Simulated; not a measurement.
# SnSe4HgCu2, CAM-B3LYP: a self-consistent calculation at fixed positions

Program: an electronic-structure code (development build), plane waves with its own PAW datasets. The cell is a crystal's, with a point defect. It was generated, and needn't be a real material.

## Input

Lengths are in Å, energies in eV and positions fractional. Keys for the starting density, mixing and convergence are left out.

```yaml
crystal:
  lattice:
    - [-6.9e-05, 5.770719, 0.005221]
    - [5.749918, -6.9e-05, -0.001285]
    - [2.876183, 2.880212, -5.703252]
  atoms:
    - { symbol: Sn, position: [0.453567, 0.450805, 0.04005] }
    - { symbol: Se, position: [0.449261, 0.321895, 0.693181] }
    - { symbol: Se, position: [0.599487, 0.145931, 0.26773] }
    - { symbol: Hg, position: [0.854522, 0.879375, 0.712088] }
    - { symbol: Se, position: [0.116457, 0.60719, 0.307924] }
    - { symbol: Cu, position: [0.797054, 0.292555, 0.519318] }
    - { symbol: Cu, position: [0.263723, 0.781412, 0.469463] }
    - { symbol: Se, position: [0.031287, 0.000519, 0.98035] }
kpoints:
  mp_grid: { grid: [2, 2, 2], shift: [0, 0, 0] }
magnetization:
  spin_polarized: false
scf:
  occupations: { method: fermi_dirac }
hamiltonian:
  pseudopotentials: { kind: paw }
  xc: cam_b3lyp
total_charge: -1
basis:
  ecutwfc: 420
```

## Result

The hybrid ran on the mesh above. Its free energy and density were then corrected to a 4×4×3 mesh, by adding the change that a BLYP run showed between the two meshes.

- Free energy: -55072.5791 eV per cell, -6884.0724 eV per atom (its zero depends on the PAW datasets)
- Valence electrons: 137
- k-points at the start of the run: 8
- Spin: not polarised

Electrons near each atom are the smooth valence density's integral over a sphere (radii in Å: Sn 1.40, Se 1.40, Hg 1.40, Cu 1.40). The spheres may overlap, only waves up to 11 Å⁻¹ are summed, and the values aren't ionic charges.

| Atom | Electrons |
|---|---|
| Sn 1 | 12.49 |
| Se 2 | 15.62 |
| Se 3 | 15.37 |
| Hg 4 | 18.80 |
| Se 5 | 15.59 |
| Cu 6 | 19.76 |
| Cu 7 | 18.79 |
| Se 8 | 15.02 |

Long-wave Fourier components of the smooth valence density, as its integral over the cell times exp(-iG·r), in electrons:

| h k l | d, Å | Re | Im |
|---|---|---|---|
| 0 0 1 | 5.705 | -24.9 | 0.42 |
| 1 0 0 | 5.153 | 2.57 | 1.19 |
| 1 0 1 | 5.146 | -16.0 | -0.03 |
| 0 1 1 | 5.136 | 8.66 | 7.45 |
| 0 1 0 | 5.134 | 5.80 | -6.45 |
| 1 -1 0 | 4.073 | -11.0 | -13.7 |
| 1 1 1 | 4.073 | -7.98 | 2.68 |
| 1 -1 -1 | 3.317 | 46.2 | -41.4 |
| 1 1 0 | 3.317 | 44.2 | 38.2 |
| 1 1 2 | 3.313 | 51.3 | -50.3 |
| 1 -1 1 | 3.312 | 51.8 | 44.2 |
| 1 0 -1 | 3.178 | 12.2 | -6.45 |
| 1 0 2 | 3.173 | 24.8 | 0.31 |
| 0 1 2 | 3.173 | -17.6 | 3.64 |

This state isn't known to be the ground state.
